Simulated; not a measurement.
# LaAl2Ru2, PBEsol: a self-consistent calculation at fixed positions

Program: an electronic-structure code (development build), plane waves with its own PAW datasets. The cell is a crystal's, with a point defect. It was generated, and needn't be a real material.

## Input

Lengths are in Å, energies in eV and positions fractional. Keys for the starting density, mixing and convergence are left out.

```yaml
crystal:
  lattice:
    - [4.173707, 0.061105, 0.081253]
    - [0.061105, 4.096725, 0.059212]
    - [0.10925, 0.079615, 5.914751]
  atoms:
    - { symbol: La, position: [0.076203, 0.933482, 0.545253] }
    - { symbol: Al, position: [0.519255, 0.540392, 0.318966] }
    - { symbol: Al, position: [0.451873, 0.425483, 0.735139] }
    - { symbol: Ru, position: [0.943246, 0.428213, 0.0148] }
    - { symbol: Ru, position: [0.445488, 0.01916, 0.009488] }
kpoints:
  mp_grid: { grid: [4, 5, 3], shift: [0.5, 0.5, 0.5] }
magnetization:
  spin_polarized: false
scf:
  occupations: { method: fermi_dirac }
  lower_state_search: "off"
hamiltonian:
  pseudopotentials: { kind: paw }
  xc: pbesol
basis:
  ecutwfc: 420
```

## Result

- Free energy: -18842.2360 eV per cell, -3768.4472 eV per atom (its zero depends on the PAW datasets)
- Energy extrapolated to zero smearing: -18842.1405 eV per cell
- Valence electrons: 49
- k-points at the start of the run: 30
- Spin: not polarised

Electrons near each atom are the smooth valence density's integral over a sphere (radii in Å: La 1.40, Al 1.40, Ru 1.40). The spheres may overlap, only waves up to 11 Å⁻¹ are summed, and the values aren't ionic charges.

| Atom | Electrons |
|---|---|
| La 1 | 8.33 |
| Al 2 | 2.29 |
| Al 3 | 2.58 |
| Ru 4 | 14.97 |
| Ru 5 | 15.07 |

Long-wave Fourier components of the smooth valence density, as its integral over the cell times exp(-iG·r), in electrons:

| h k l | d, Å | Re | Im |
|---|---|---|---|
| 0 0 1 | 5.910 | 18.9 | 0.39 |
| 1 0 0 | 4.170 | 2.94 | -3.00 |
| 0 1 0 | 4.094 | 4.39 | -4.44 |
| 1 0 1 | 3.469 | -2.70 | 3.24 |
| 0 1 1 | 3.409 | -3.30 | -6.44 |
| 1 0 -1 | 3.349 | -4.82 | 1.50 |
| 0 1 -1 | 3.324 | -2.23 | -9.22 |
| 1 1 0 | 2.965 | -11.2 | -9.01 |
| 0 0 2 | 2.955 | 21.1 | -4.65 |
| 1 -1 0 | 2.880 | -14.3 | -6.18 |
| 1 1 1 | 2.700 | -18.6 | -6.02 |
| 1 1 -1 | 2.602 | -15.9 | -9.36 |
| 1 -1 1 | 2.596 | -16.9 | 0.94 |
| 1 -1 -1 | 2.582 | -18.0 | -2.56 |

This state isn't known to be the ground state.
